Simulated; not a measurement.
# SnLuTe, a composed functional: a self-consistent calculation at fixed positions

Program: an electronic-structure code (development build), plane waves with its own PAW datasets. The cell is a known structure type with other elements put in, then strained and with its atoms displaced. It was generated, and needn't be a real material.

## Input

Lengths are in Å, energies in eV and positions fractional. Keys for the starting density, mixing and convergence are left out.

```yaml
crystal:
  lattice:
    - [0.184986, 3.529877, 3.609812]
    - [3.614716, 0.034852, 3.759946]
    - [3.471228, 3.536523, 0.17834]
  atoms:
    - { symbol: Sn, position: [0.99665, 0.025421, 0.998149] }
    - { symbol: Lu, position: [0.494947, 0.526123, 0.470782] }
    - { symbol: Te, position: [0.253437, 0.264936, 0.241683] }
kpoints:
  mp_grid: { grid: [5, 4, 5], shift: [0.5, 0.0, 0.5] }
magnetization:
  spin_polarized: false
scf:
  occupations: { method: methfessel_paxton, width: 0.0405 }
  lower_state_search: "off"
hamiltonian:
  pseudopotentials: { kind: paw }
  xc: { exchange: r2scan, correlation: pbe }
basis:
  ecutwfc: 500
```

## Result

- Free energy: -27774.3769 eV per cell, -9258.1256 eV per atom (its zero depends on the PAW datasets)
- Energy extrapolated to zero smearing: -27774.3768 eV per cell
- Valence electrons: 55
- k-points at the start of the run: 51
- Spin: not polarised

Electrons near each atom are the smooth valence density's integral over a sphere (radii in Å: Sn 1.40, Lu 1.40, Te 1.40). The spheres may overlap, only waves up to 11 Å⁻¹ are summed, and the values aren't ionic charges.

| Atom | Electrons |
|---|---|
| Sn 1 | 12.22 |
| Lu 2 | 22.79 |
| Te 3 | 14.27 |

Long-wave Fourier components of the smooth valence density, as its integral over the cell times exp(-iG·r), in electrons:

| h k l | d, Å | Re | Im |
|---|---|---|---|
| 1 1 1 | 4.214 | -9.06 | 9.51 |
| 0 1 0 | 4.159 | -10.7 | -10.1 |
| 0 0 1 | 3.940 | -8.69 | -14.9 |
| 1 0 0 | 3.929 | -9.84 | -11.8 |
| 1 1 0 | 3.584 | 17.1 | -2.53 |
| 1 0 1 | 3.515 | 16.7 | 3.94 |
| 0 1 1 | 3.439 | 16.8 | -0.54 |
| 1 2 1 | 2.605 | 30.5 | -5.04 |
| 2 1 1 | 2.519 | 30.0 | -0.13 |
| 0 1 -1 | 2.501 | 28.8 | -7.51 |
| 1 1 2 | 2.473 | 29.1 | 2.66 |
| 1 -1 0 | 2.445 | 28.8 | 4.65 |
| 1 0 -1 | 2.374 | 28.3 | -2.70 |
| 2 2 1 | 2.215 | -9.28 | -7.09 |

This state isn't known to be the ground state.
